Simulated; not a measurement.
# BaSm2CoO5, PBE: a self-consistent calculation at fixed positions

Program: an electronic-structure code (development build), plane waves with its own PAW datasets. The cell is strained, with displaced atoms. It was generated, and needn't be a real material.

## Input

Lengths are in Å, energies in eV and positions fractional. Keys for the starting density, mixing and convergence are left out.

```yaml
crystal:
  lattice:
    - [0.115215, 5.770159, -0.004299]
    - [3.711993, 0.073934, -0.031531]
    - [1.962312, 2.926308, -5.777438]
  atoms:
    - { symbol: Ba, position: [0.976957, 0.963523, 0.010114] }
    - { symbol: Sm, position: [0.69208, 0.19516, 0.592595] }
    - { symbol: Sm, position: [0.282538, 0.773938, 0.42699] }
    - { symbol: Co, position: [0.490485, 0.494848, 0.994144] }
    - { symbol: O, position: [0.49999, 0.014199, 0.990271] }
    - { symbol: O, position: [0.101362, 0.367773, 0.278579] }
    - { symbol: O, position: [0.595247, 0.366226, 0.300534] }
    - { symbol: O, position: [0.891406, 0.641594, 0.70354] }
    - { symbol: O, position: [0.398957, 0.635921, 0.710142] }
kpoints:
  mp_grid: { grid: [4, 5, 3], shift: [0.0, 0.0, 0.5] }
magnetization:
  spin_polarized: false
scf:
  occupations: { method: fermi_dirac }
  lower_state_search: "off"
hamiltonian:
  pseudopotentials: { kind: paw }
  xc: pbe
basis:
  ecutwfc: 420
```

## Result

- Free energy: -30402.9904 eV per cell, -3378.1100 eV per atom (its zero depends on the PAW datasets)
- Energy extrapolated to zero smearing: -30402.2681 eV per cell
- Valence electrons: 89
- k-points at the start of the run: 31
- Spin: not polarised

Electrons near each atom are the smooth valence density's integral over a sphere (radii in Å: Ba 1.40, Sm 1.40, Co 1.39, O 0.95). The spheres may overlap, only waves up to 11 Å⁻¹ are summed, and the values aren't ionic charges.

| Atom | Electrons |
|---|---|
| Ba 1 | 7.40 |
| Sm 2 | 13.95 |
| Sm 3 | 13.93 |
| Co 4 | 17.22 |
| O 5 | 5.77 |
| O 6 | 5.63 |
| O 7 | 5.65 |
| O 8 | 5.67 |
| O 9 | 5.67 |

Long-wave Fourier components of the smooth valence density, as its integral over the cell times exp(-iG·r), in electrons:

| h k l | d, Å | Re | Im |
|---|---|---|---|
| 0 0 1 | 5.759 | -0.28 | 1.79 |
| 1 0 1 | 5.159 | -19.7 | -2.18 |
| 1 0 0 | 5.154 | -21.3 | -0.46 |
| 0 1 1 | 3.548 | -9.78 | -0.05 |
| 0 1 0 | 3.514 | -12.3 | 0.84 |
| 1 0 2 | 3.197 | -1.36 | -3.49 |
| 1 0 -1 | 3.194 | 0.18 | 2.38 |
| 1 1 1 | 3.178 | -6.78 | 0.86 |
| 1 -1 0 | 3.065 | -5.66 | -0.05 |
| 2 0 1 | 2.883 | 18.6 | 3.59 |
| 0 0 2 | 2.879 | 12.9 | -0.37 |
| 1 1 2 | 2.800 | 24.9 | 4.68 |
| 1 1 0 | 2.765 | 24.0 | 5.13 |
| 1 -1 -1 | 2.721 | 23.6 | 0.81 |

This state isn't known to be the ground state.
